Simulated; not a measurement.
# Mo2Ta2N2, a composed functional: a self-consistent calculation at fixed positions

Program: an electronic-structure code (development build), plane waves with its own PAW datasets. The cell matches entry 1525430 of the Crystallography Open Database, at 0.969 times its volume per atom.

## Input

Lengths are in Å, energies in eV and positions fractional. Keys for the starting density, mixing and convergence are left out.

```yaml
crystal:
  lattice:
    - [3.04906553, 0.0, 0.0]
    - [0.0, 3.04906553, 0.0]
    - [0.0, 0.0, 7.71915323]
  atoms:
    - { symbol: Mo, position: [0.0, 0.5, 0.9] }
    - { symbol: Mo, position: [0.5, 0.0, 0.1] }
    - { symbol: Ta, position: [0.0, 0.5, 0.335] }
    - { symbol: Ta, position: [0.5, 0.0, 0.665] }
    - { symbol: "N", position: [0.0, 0.5, 0.617] }
    - { symbol: "N", position: [0.5, 0.0, 0.383] }
kpoints:
  mp_grid: { grid: [6, 6, 3], shift: [0.5, 0.5, 0.5] }
magnetization:
  spin_polarized: false
scf:
  occupations: { method: fermi_dirac }
  lower_state_search: "off"
hamiltonian:
  pseudopotentials: { kind: paw }
  xc: { exchange: { pbe: 0.61, rpbe: 0.39 }, correlation: lyp }
basis:
  ecutwfc: 420
```

## Result

- Free energy: -30536.0732 eV per cell, -5089.3455 eV per atom (its zero depends on the PAW datasets)
- Energy extrapolated to zero smearing: -30536.0377 eV per cell
- Valence electrons: 64
- k-points at the start of the run: 12
- Spin: not polarised

Electrons near each atom are the smooth valence density's integral over a sphere (radii in Å: Mo 1.40, Ta 1.40, N 1.02). The spheres may overlap, only waves up to 11 Å⁻¹ are summed, and the values aren't ionic charges.

| Atom | Electrons |
|---|---|
| Mo 1 | 13.10 |
| Mo 2 | 13.10 |
| Ta 3 | 11.64 |
| Ta 4 | 11.64 |
| N 5 | 5.18 |
| N 6 | 5.18 |

Long-wave Fourier components of the smooth valence density, as its integral over the cell times exp(-iG·r), in electrons:

| h k l | d, Å | Re | Im |
|---|---|---|---|
| 0 0 1 | 7.719 | 1.87 | 0.00 |
| 0 0 2 | 3.860 | -1.34 | 0.00 |
| 0 1 1 | 2.836 | 0.00 | -2.31 |
| 0 1 -1 | 2.836 | 0.00 | 2.31 |
| 1 0 1 | 2.836 | 0.00 | 2.31 |
| 1 0 -1 | 2.836 | 0.00 | -2.31 |
| 0 0 3 | 2.573 | 10.1 | 0.00 |
| 0 1 2 | 2.393 | 0.00 | -14.0 |
| 0 1 -2 | 2.393 | 0.00 | 14.0 |
| 1 0 2 | 2.393 | 0.00 | 14.0 |
| 1 0 -2 | 2.393 | 0.00 | -14.0 |
| 1 1 0 | 2.156 | -22.7 | 0.00 |
| 1 -1 0 | 2.156 | -22.7 | 0.00 |
| 1 1 1 | 2.076 | -0.27 | 0.00 |

This state isn't known to be the ground state.
